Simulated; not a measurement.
# InF3RbZn2AgAu, a composed functional: a self-consistent calculation at fixed positions

Program: an electronic-structure code (development build), plane waves with its own PAW datasets. The cell is a stack of two films. It was generated, and needn't be a real material.

## Input

Lengths are in Å, energies in eV and positions fractional. Keys for the starting density, mixing and convergence are left out.

```yaml
crystal:
  lattice:
    - [4.256567, 0.007328, 0.001208]
    - [0.007328, 4.293749, -0.04184]
    - [0.002271, -0.078625, 8.177129]
  atoms:
    - { symbol: In, position: [0.684234, 0.174338, 0.12233] }
    - { symbol: F, position: [0.61933, 0.678062, 0.138187] }
    - { symbol: F, position: [0.646566, 0.220572, 0.408215] }
    - { symbol: F, position: [0.178651, 0.202649, 0.146073] }
    - { symbol: Rb, position: [0.178145, 0.731409, 0.380788] }
    - { symbol: Zn, position: [0.669762, 0.303169, 0.845819] }
    - { symbol: Zn, position: [0.136617, 0.91304, 0.865676] }
    - { symbol: Ag, position: [0.174873, 0.386399, 0.659361] }
    - { symbol: Au, position: [0.55304, 0.8577, 0.647769] }
kpoints:
  mp_grid: { grid: [4, 4, 3], shift: [0.0, 0.0, 0.5] }
magnetization:
  spin_polarized: false
scf:
  occupations: { method: fermi_dirac }
  lower_state_search: "off"
hamiltonian:
  pseudopotentials: { kind: paw }
  xc: { exchange: pbe, correlation: pbe }
basis:
  ecutwfc: 420
```

## Result

- Free energy: -38667.9293 eV per cell, -4296.4366 eV per atom (its zero depends on the PAW datasets)
- Energy extrapolated to zero smearing: -38667.8996 eV per cell
- Valence electrons: 105
- k-points at the start of the run: 26
- Spin: not polarised

Electrons near each atom are the smooth valence density's integral over a sphere (radii in Å: In 1.40, F 0.96, Rb 1.40, Zn 1.40, Ag 1.40, Au 1.40). The spheres may overlap, only waves up to 11 Å⁻¹ are summed, and the values aren't ionic charges.

| Atom | Electrons |
|---|---|
| In 1 | 11.63 |
| F 2 | 6.72 |
| F 3 | 6.64 |
| F 4 | 6.74 |
| Rb 5 | 7.58 |
| Zn 6 | 11.50 |
| Zn 7 | 11.18 |
| Ag 8 | 18.20 |
| Au 9 | 17.98 |

Long-wave Fourier components of the smooth valence density, as its integral over the cell times exp(-iG·r), in electrons:

| h k l | d, Å | Re | Im |
|---|---|---|---|
| 0 0 1 | 8.176 | -0.78 | 19.2 |
| 0 1 0 | 4.293 | 6.79 | -11.9 |
| 1 0 0 | 4.256 | -12.3 | -0.51 |
| 0 0 2 | 4.088 | -14.4 | -18.8 |
| 0 1 -1 | 3.832 | 8.71 | -6.72 |
| 1 0 1 | 3.776 | 12.9 | 9.02 |
| 1 0 -1 | 3.775 | -6.25 | 8.83 |
| 0 1 1 | 3.771 | 3.59 | -8.94 |
| 1 1 0 | 3.028 | 1.04 | 0.57 |
| 1 -1 0 | 3.018 | -11.1 | 8.27 |
| 0 1 -2 | 2.990 | 4.15 | -2.58 |
| 1 0 2 | 2.949 | -1.49 | 14.7 |
| 1 0 -2 | 2.947 | 1.89 | -6.04 |
| 0 1 2 | 2.932 | 1.01 | 5.53 |

This state isn't known to be the ground state.
